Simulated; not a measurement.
# Sc2Na6O8, r2SCAN: a self-consistent calculation at fixed positions

Program: an electronic-structure code (development build), plane waves with its own PAW datasets. The cell is a known structure type with other elements put in, at an estimated volume. It was generated, and needn't be a real material.

## Input

Lengths are in Å, energies in eV and positions fractional. Keys for the starting density, mixing and convergence are left out.

```yaml
crystal:
  lattice:
    - [0.0, 4.680856, 3.231494]
    - [0.0, -4.680856, 3.231494]
    - [6.463076, 0.0, -3.231494]
  atoms:
    - { symbol: Sc, position: [0.1315, 0.1315, 0.263] }
    - { symbol: Sc, position: [0.8685, 0.8685, 0.737] }
    - { symbol: Na, position: [0.614, 0.614, 0.228] }
    - { symbol: Na, position: [0.386, 0.386, 0.772] }
    - { symbol: Na, position: [0.5, 0.0, 0.0] }
    - { symbol: Na, position: [0.0, 0.5, 0.0] }
    - { symbol: Na, position: [0.75, 0.25, 0.5] }
    - { symbol: Na, position: [0.25, 0.75, 0.5] }
    - { symbol: O, position: [0.75, 0.75, 0.0] }
    - { symbol: O, position: [0.25, 0.25, 0.0] }
    - { symbol: O, position: [0.5, 0.5, 0.5] }
    - { symbol: O, position: [0.0, 0.0, 0.5] }
    - { symbol: O, position: [0.3869, 0.9157, 0.3026] }
    - { symbol: O, position: [0.6131, 0.0843, 0.6974] }
    - { symbol: O, position: [0.9157, 0.3869, 0.3026] }
    - { symbol: O, position: [0.0843, 0.6131, 0.6974] }
kpoints:
  mp_grid: { grid: [4, 4, 3], shift: [0.0, 0.0, 0.0] }
magnetization:
  spin_polarized: false
scf:
  occupations: { method: fermi_dirac }
  lower_state_search: "off"
hamiltonian:
  pseudopotentials: { kind: paw }
  xc: r2scan
basis:
  ecutwfc: 500
```

## Result

- Free energy: -17767.9385 eV per cell, -1110.4962 eV per atom (its zero depends on the PAW datasets)
- Energy extrapolated to zero smearing: -17767.6490 eV per cell
- Valence electrons: 124
- k-points at the start of the run: 17
- Spin: not polarised

Electrons near each atom are the smooth valence density's integral over a sphere (radii in Å: Sc 1.40, Na 1.40, O 0.95). The spheres may overlap, only waves up to 11 Å⁻¹ are summed, and the values aren't ionic charges.

| Atom | Electrons |
|---|---|
| Sc 1 | 9.52 |
| Sc 2 | 9.52 |
| Na 3 | 8.59 |
| Na 4 | 8.59 |
| Na 5 | 8.41 |
| Na 6 | 8.41 |
| Na 7 | 9.12 |
| Na 8 | 9.12 |
| O 9 | 5.61 |
| O 10 | 5.61 |
| O 11 | 5.58 |
| O 12 | 5.58 |
| O 13 | 5.52 |
| O 14 | 5.52 |
| O 15 | 5.52 |
| O 16 | 5.52 |

Long-wave Fourier components of the smooth valence density, as its integral over the cell times exp(-iG·r), in electrons:

| h k l | d, Å | Re | Im |
|---|---|---|---|
| 0 0 1 | 6.463 | -6.82 | 0.00 |
| 0 1 0 | 4.919 | 0.79 | 0.00 |
| 0 1 -1 | 4.919 | 0.79 | 0.00 |
| 1 0 0 | 4.919 | 0.79 | 0.00 |
| 1 0 -1 | 4.919 | 0.79 | 0.00 |
| 1 -1 0 | 4.681 | 1.60 | 0.00 |
| 1 -1 1 | 3.791 | 7.54 | 0.00 |
| 1 -1 -1 | 3.791 | 7.54 | 0.00 |
| 0 1 1 | 3.348 | -4.69 | 0.00 |
| 0 1 -2 | 3.348 | -4.69 | 0.00 |
| 1 0 1 | 3.348 | -4.69 | 0.00 |
| 1 0 -2 | 3.348 | -4.69 | 0.00 |
| 0 0 2 | 3.232 | 5.25 | 0.00 |
| 1 1 -1 | 3.232 | -0.89 | 0.00 |

This state isn't known to be the ground state.
